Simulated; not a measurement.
# O2BH, a composed functional: a self-consistent calculation at fixed positions

Program: an electronic-structure code (development build), plane waves with its own PAW datasets. The system is an isolated atom, molecule or cluster in a periodic box.

## Input

Lengths are in Å, energies in eV and positions fractional. Keys for the starting density, mixing and convergence are left out.

```yaml
crystal:
  lattice:
    - [11.349366, 0.0, 0.0]
    - [0.0, 10.789983, 0.0]
    - [0.0, 0.0, 9.619501]
  atoms:
    - { symbol: O, position: [0.439749798, 0.442776106, 0.49747005] }
    - { symbol: B, position: [0.409570394, 0.570010339, 0.530308256], spin: 2.0 }
    - { symbol: O, position: [0.551304242, 0.429989661, 0.538400278] }
    - { symbol: H, position: [0.590429606, 0.443798765, 0.461599722] }
kpoints:
  mp_grid: { grid: [1, 1, 1], shift: [0.0, 0.0, 0.0] }
magnetization:
  spin_polarized: true
scf:
  occupations: { method: fermi_dirac }
hamiltonian:
  pseudopotentials: { kind: paw }
  xc: { exchange: r2scan, correlation: pbe }
basis:
  ecutwfc: 500
```

## Result

- Free energy: -1302.4164 eV per cell, -325.6041 eV per atom (its zero depends on the PAW datasets)
- Energy extrapolated to zero smearing: -1302.4164 eV per cell
- Valence electrons: 16
- k-points at the start of the run: 1
- Spin: collinear, with every site's spin moment under 0.01 μB

Electrons near each atom are the smooth valence density's integral over a sphere (radii in Å: O 0.95, B 1.15, H 0.66). The spheres may overlap, only waves up to 11 Å⁻¹ are summed, and the values aren't ionic charges.

| Atom | Electrons |
|---|---|
| O 1 | 6.01 |
| B 2 | 2.78 |
| O 3 | 6.14 |
| H 4 | 1.34 |

Long-wave Fourier components of the smooth valence density, as its integral over the cell times exp(-iG·r), in electrons:

| h k l | d, Å | Re | Im |
|---|---|---|---|
| 1 0 0 | 11.349 | -14.2 | -1.44 |
| 0 1 0 | 10.790 | -14.0 | -3.63 |
| 0 0 1 | 9.620 | -15.0 | 1.75 |
| 1 1 0 | 7.820 | 13.3 | 4.68 |
| 1 -1 0 | 7.820 | 11.7 | -2.27 |
| 1 0 1 | 7.338 | 13.2 | -0.20 |
| 1 0 -1 | 7.338 | 13.5 | 2.89 |
| 0 1 1 | 7.180 | 13.5 | 2.03 |
| 0 1 -1 | 7.180 | 13.0 | 5.00 |
| 1 1 1 | 6.068 | -12.6 | -2.86 |
| 1 1 -1 | 6.068 | -12.4 | -6.12 |
| 1 -1 1 | 6.068 | -10.6 | 3.22 |
| 1 -1 -1 | 6.068 | -11.5 | 1.22 |
| 2 0 0 | 5.675 | 9.68 | 1.94 |

This state isn't known to be the ground state.
